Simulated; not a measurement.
# Sb4Pr2Mn4, PBE +U: a self-consistent calculation at fixed positions

Program: an electronic-structure code (development build), plane waves with its own PAW datasets. The cell is a known structure type with other elements put in, at an estimated volume. It was generated, and needn't be a real material.

## Input

Lengths are in Å, energies in eV and positions fractional. Keys for the starting density, mixing and convergence are left out.

```yaml
crystal:
  lattice:
    - [4.73341541, 0.0, 0.0]
    - [-4.73341541, 8.19852012, 0.0]
    - [0.0, 0.0, 7.67525881]
  atoms:
    - { symbol: Sb, position: [0.6667, 0.16665, 0.24529] }
    - { symbol: Sb, position: [0.6667, 0.66665, 0.24529] }
    - { symbol: Sb, position: [0.3333, 0.33335, 0.75471] }
    - { symbol: Sb, position: [0.3333, 0.83335, 0.75471] }
    - { symbol: Pr, position: [0.0, 0.0, 0.0], spin: 2.0 }
    - { symbol: Pr, position: [0.0, 0.5, 0.0], spin: 2.0 }
    - { symbol: Mn, position: [0.6667, 0.16665, 0.6317], spin: 4.5 }
    - { symbol: Mn, position: [0.6667, 0.66665, 0.6317], spin: 4.5 }
    - { symbol: Mn, position: [0.3333, 0.33335, 0.3683], spin: 4.5 }
    - { symbol: Mn, position: [0.3333, 0.83335, 0.3683], spin: 4.5 }
kpoints:
  mp_grid: { grid: [5, 3, 3], shift: [0.0, 0.0, 0.0] }
magnetization:
  spin_polarized: true
scf:
  occupations: { method: fermi_dirac }
  lower_state_search: full
hamiltonian:
  pseudopotentials: { kind: paw }
  xc: pbe
  hubbard:
    projectors: all-electron-ortho-atomic
    sites:
      - { species: Mn, l: d, u_eff: 6.78 }
      - { species: Pr, l: f, u_eff: 3.26 }
basis:
  ecutwfc: 420
```

## Result

- Free energy: -55398.4236 eV per cell, -5539.8424 eV per atom (its zero depends on the PAW datasets)
- Energy extrapolated to zero smearing: -55398.3108 eV per cell
- Valence electrons: 146
- k-points at the start of the run: 23 (the crystal's symmetry wasn't imposed)
- Spin: collinear
- Total spin moment of the cell: about 5.3 μB

Electrons near each atom are the smooth valence density's integral over a sphere (radii in Å: Sb 1.40, Pr 1.40, Mn 1.40). The spheres may overlap, only waves up to 11 Å⁻¹ are summed, and the values aren't ionic charges. The spin moments are the program's own, from other spheres that don't overlap.

| Atom | Electrons | Spin moment, μB |
|---|---|---|
| Sb 1 | 13.25 | 0.02 |
| Sb 2 | 13.25 | 0.02 |
| Sb 3 | 13.25 | -0.04 |
| Sb 4 | 13.25 | -0.04 |
| Pr 5 | 10.42 | 2.46 |
| Pr 6 | 10.42 | 2.45 |
| Mn 7 | 13.70 | 4.71 |
| Mn 8 | 13.70 | 4.71 |
| Mn 9 | 13.71 | -4.70 |
| Mn 10 | 13.71 | -4.70 |

Long-wave Fourier components of the smooth valence density, as its integral over the cell times exp(-iG·r), in electrons:

| h k l | d, Å | Re | Im |
|---|---|---|---|
| 0 0 1 | 7.675 | -13.8 | -0.01 |
| 0 2 0 | 4.099 | -30.1 | 0.01 |
| 1 0 0 | 4.099 | -30.1 | -0.01 |
| 1 -2 0 | 4.099 | -30.1 | 0.00 |
| 0 0 2 | 3.838 | -31.5 | 0.00 |
| 0 2 1 | 3.616 | 22.0 | 0.00 |
| 0 2 -1 | 3.616 | 35.5 | 0.00 |
| 1 0 1 | 3.616 | 35.5 | 0.00 |
| 1 0 -1 | 3.616 | 22.0 | 0.00 |
| 1 -2 1 | 3.616 | 22.0 | 0.00 |
| 1 -2 -1 | 3.616 | 35.5 | -0.01 |
| 0 2 2 | 2.801 | -6.88 | 0.00 |
| 0 2 -2 | 2.801 | 64.2 | -0.02 |
| 1 0 2 | 2.801 | 64.2 | 0.02 |

This state isn't known to be the ground state. An open f shell has many self-consistent states, and a run often ends in a higher one.
